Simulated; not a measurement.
# Co2CrGaSbBaS2, r2SCAN: a self-consistent calculation at fixed positions

Program: an electronic-structure code (development build), plane waves with its own PAW datasets. The cell is a stack of two films. It was generated, and needn't be a real material.

## Input

Lengths are in Å, energies in eV and positions fractional. Keys for the starting density, mixing and convergence are left out.

```yaml
crystal:
  lattice:
    - [4.093584, 0.042922, -0.008966]
    - [2.083961, 3.554602, -0.017433]
    - [-0.024104, -0.040201, 11.047054]
  atoms:
    - { symbol: Co, position: [0.554753, 0.888746, 0.117201] }
    - { symbol: Co, position: [0.236873, 0.558146, 0.260252] }
    - { symbol: Cr, position: [0.212745, 0.565847, 0.042359] }
    - { symbol: Ga, position: [0.888029, 0.249625, 0.190485] }
    - { symbol: Sb, position: [0.102662, 0.899802, 0.729067] }
    - { symbol: Ba, position: [0.732289, 0.585381, 0.404653] }
    - { symbol: S, position: [0.725749, 0.594484, 0.888729] }
    - { symbol: S, position: [0.409123, 0.257301, 0.599151] }
kpoints:
  mp_grid: { grid: [5, 5, 2], shift: [0.0, 0.5, 0.5] }
magnetization:
  spin_polarized: false
scf:
  occupations: { method: fermi_dirac }
  lower_state_search: "off"
hamiltonian:
  pseudopotentials: { kind: paw }
  xc: r2scan
basis:
  ecutwfc: 500
```

## Result

- Free energy: -31709.0144 eV per cell, -3963.6268 eV per atom (its zero depends on the PAW datasets)
- Energy extrapolated to zero smearing: -31708.9030 eV per cell
- Valence electrons: 98
- k-points at the start of the run: 25
- Spin: not polarised

Electrons near each atom are the smooth valence density's integral over a sphere (radii in Å: Co 1.39, Cr 1.40, Ga 1.40, Sb 1.40, Ba 1.40, S 1.32). The spheres may overlap, only waves up to 11 Å⁻¹ are summed, and the values aren't ionic charges.

| Atom | Electrons |
|---|---|
| Co 1 | 16.75 |
| Co 2 | 16.92 |
| Cr 3 | 13.19 |
| Ga 4 | 12.48 |
| Sb 5 | 12.83 |
| Ba 6 | 7.63 |
| S 7 | 5.21 |
| S 8 | 5.31 |

Long-wave Fourier components of the smooth valence density, as its integral over the cell times exp(-iG·r), in electrons:

| h k l | d, Å | Re | Im |
|---|---|---|---|
| 0 0 1 | 11.047 | 19.2 | -27.1 |
| 0 0 2 | 5.523 | -18.9 | -24.0 |
| 0 0 3 | 3.682 | -3.16 | -8.23 |
| 1 1 0 | 3.574 | 4.24 | 6.64 |
| 0 1 0 | 3.533 | -10.4 | 14.5 |
| 1 0 0 | 3.510 | 2.31 | -12.6 |
| 1 1 -1 | 3.408 | -8.77 | -5.80 |
| 1 1 1 | 3.393 | -1.32 | 8.40 |
| 0 1 -1 | 3.372 | 0.72 | -8.25 |
| 0 1 1 | 3.358 | -1.35 | 23.8 |
| 1 0 -1 | 3.345 | -3.17 | -7.66 |
| 1 0 1 | 3.345 | -3.29 | 4.08 |
| 1 1 -2 | 3.011 | -18.7 | -4.13 |
| 1 1 2 | 2.991 | -15.8 | 3.73 |

This state isn't known to be the ground state.
